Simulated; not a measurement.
# Ga3Ho3Zn3, PBE: a self-consistent calculation at fixed positions

Program: an electronic-structure code (development build), plane waves with its own PAW datasets. The cell is a known structure type with other elements put in, then strained and with its atoms displaced. It was generated, and needn't be a real material.

## Input

Lengths are in Å, energies in eV and positions fractional. Keys for the starting density, mixing and convergence are left out.

```yaml
crystal:
  lattice:
    - [3.628347, 6.296337, 0.005438]
    - [-3.622057, 6.292705, 0.003795]
    - [0.001001, 0.003247, 4.417012]
  atoms:
    - { symbol: Ga, position: [0.263296, 0.730103, 0.002231] }
    - { symbol: Ga, position: [0.739028, 0.026882, 0.022451] }
    - { symbol: Ga, position: [0.996179, 0.262411, 0.020811] }
    - { symbol: Ho, position: [0.561979, 0.425216, 0.515192] }
    - { symbol: Ho, position: [0.420713, 0.008738, 0.482224] }
    - { symbol: Ho, position: [0.985817, 0.579428, 0.522811] }
    - { symbol: Zn, position: [0.016813, 0.023683, 0.522827] }
    - { symbol: Zn, position: [0.285316, 0.343043, 0.97491] }
    - { symbol: Zn, position: [0.657086, 0.665495, 0.001719] }
kpoints:
  mp_grid: { grid: [3, 3, 4], shift: [0.0, 0.0, 0.5] }
magnetization:
  spin_polarized: false
scf:
  occupations: { method: fermi_dirac }
  lower_state_search: "off"
hamiltonian:
  pseudopotentials: { kind: paw }
  xc: pbe
basis:
  ecutwfc: 420
```

## Result

- Free energy: -55260.5729 eV per cell, -6140.0637 eV per atom (its zero depends on the PAW datasets)
- Energy extrapolated to zero smearing: -55259.5092 eV per cell
- Valence electrons: 138
- k-points at the start of the run: 18
- Spin: not polarised

Electrons near each atom are the smooth valence density's integral over a sphere (radii in Å: Ga 1.40, Ho 1.40, Zn 1.40). The spheres may overlap, only waves up to 11 Å⁻¹ are summed, and the values aren't ionic charges.

| Atom | Electrons |
|---|---|
| Ga 1 | 11.86 |
| Ga 2 | 11.81 |
| Ga 3 | 11.99 |
| Ho 4 | 18.92 |
| Ho 5 | 18.92 |
| Ho 6 | 18.91 |
| Zn 7 | 11.13 |
| Zn 8 | 11.37 |
| Zn 9 | 11.27 |

Long-wave Fourier components of the smooth valence density, as its integral over the cell times exp(-iG·r), in electrons:

| h k l | d, Å | Re | Im |
|---|---|---|---|
| 1 1 0 | 6.295 | -4.81 | -3.30 |
| 1 0 0 | 6.286 | -2.59 | -2.58 |
| 0 1 0 | 6.280 | -5.87 | -3.89 |
| 0 0 1 | 4.417 | -7.55 | 1.95 |
| 2 1 0 | 3.634 | -4.82 | 4.73 |
| 1 2 0 | 3.630 | 0.41 | -6.15 |
| 1 -1 0 | 3.625 | -1.53 | -1.97 |
| 1 1 1 | 3.618 | 1.03 | 1.33 |
| 1 0 1 | 3.616 | 5.81 | 2.25 |
| 0 1 1 | 3.614 | 0.12 | -5.04 |
| 1 1 -1 | 3.613 | 5.87 | -0.85 |
| 0 1 -1 | 3.612 | 0.84 | 6.20 |
| 1 0 -1 | 3.612 | 2.99 | -2.09 |
| 2 2 0 | 3.147 | 25.0 | 0.45 |

This state isn't known to be the ground state.
